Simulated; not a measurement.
# O8Th2Si2, r2SCAN: a self-consistent calculation at fixed positions

Program: an electronic-structure code (development build), plane waves with its own PAW datasets. The cell is strained, with displaced atoms. It was generated, and needn't be a real material.

## Input

Lengths are in Å, energies in eV and positions fractional. Keys for the starting density, mixing and convergence are left out.

```yaml
crystal:
  lattice:
    - [-3.558949, 3.534287, 3.159492]
    - [3.65691, -3.536534, 3.273026]
    - [3.61344, 3.591025, -3.162038]
  atoms:
    - { symbol: O, position: [0.527742, 0.35612, 0.167929] }
    - { symbol: O, position: [0.109961, 0.437483, 0.331748] }
    - { symbol: O, position: [0.186898, 0.355094, 0.828372] }
    - { symbol: O, position: [0.10522, 0.773311, 0.664922] }
    - { symbol: O, position: [0.218888, 0.890871, 0.327466] }
    - { symbol: O, position: [0.642303, 0.473382, 0.829952] }
    - { symbol: O, position: [0.571447, 0.894232, 0.668527] }
    - { symbol: O, position: [0.641431, 0.810746, 0.167591] }
    - { symbol: Th, position: [0.991634, 0.996033, 0.998596] }
    - { symbol: Th, position: [0.748172, 0.245581, 0.500872] }
    - { symbol: Si, position: [0.491789, 0.496683, 0.998667] }
    - { symbol: Si, position: [0.25004, 0.751931, 0.502274] }
kpoints:
  mp_grid: { grid: [4, 4, 4], shift: [0.5, 0.0, 0.5] }
magnetization:
  spin_polarized: false
scf:
  occupations: { method: fermi_dirac, width: 0.136 }
  lower_state_search: "off"
hamiltonian:
  pseudopotentials: { kind: paw }
  xc: r2scan
basis:
  ecutwfc: 500
```

## Result

- Free energy: -32335.2230 eV per cell, -2694.6019 eV per atom (its zero depends on the PAW datasets)
- Energy extrapolated to zero smearing: -32335.2230 eV per cell
- Valence electrons: 80
- k-points at the start of the run: 32
- Spin: not polarised

Electrons near each atom are the smooth valence density's integral over a sphere (radii in Å: O 0.95, Th 1.40, Si 1.40). The spheres may overlap, only waves up to 11 Å⁻¹ are summed, and the values aren't ionic charges.

| Atom | Electrons |
|---|---|
| O 1 | 5.94 |
| O 2 | 5.89 |
| O 3 | 5.98 |
| O 4 | 5.96 |
| O 5 | 5.94 |
| O 6 | 5.92 |
| O 7 | 5.93 |
| O 8 | 5.91 |
| Th 9 | 8.33 |
| Th 10 | 8.32 |
| Si 11 | 9.36 |
| Si 12 | 9.13 |

Long-wave Fourier components of the smooth valence density, as its integral over the cell times exp(-iG·r), in electrons:

| h k l | d, Å | Re | Im |
|---|---|---|---|
| 0 0 1 | 5.127 | -0.08 | 0.13 |
| 1 -1 0 | 5.049 | 0.38 | 0.44 |
| 0 1 0 | 4.890 | -0.68 | 0.89 |
| 0 1 -1 | 4.776 | -1.12 | -0.71 |
| 1 0 0 | 4.771 | -0.68 | -0.28 |
| 1 0 -1 | 4.745 | -0.70 | 1.02 |
| 1 -1 -1 | 3.634 | 22.9 | -0.25 |
| 1 -1 1 | 3.562 | 21.9 | 0.21 |
| 1 1 -1 | 3.215 | 0.27 | 0.08 |
| 0 1 1 | 2.938 | -3.86 | -4.13 |
| 1 -2 0 | 2.909 | -4.13 | 4.20 |
| 1 0 1 | 2.892 | -4.67 | 4.27 |
| 1 0 -2 | 2.875 | -4.40 | -3.95 |
| 1 -2 1 | 2.867 | -4.02 | -3.87 |

This state isn't known to be the ground state.
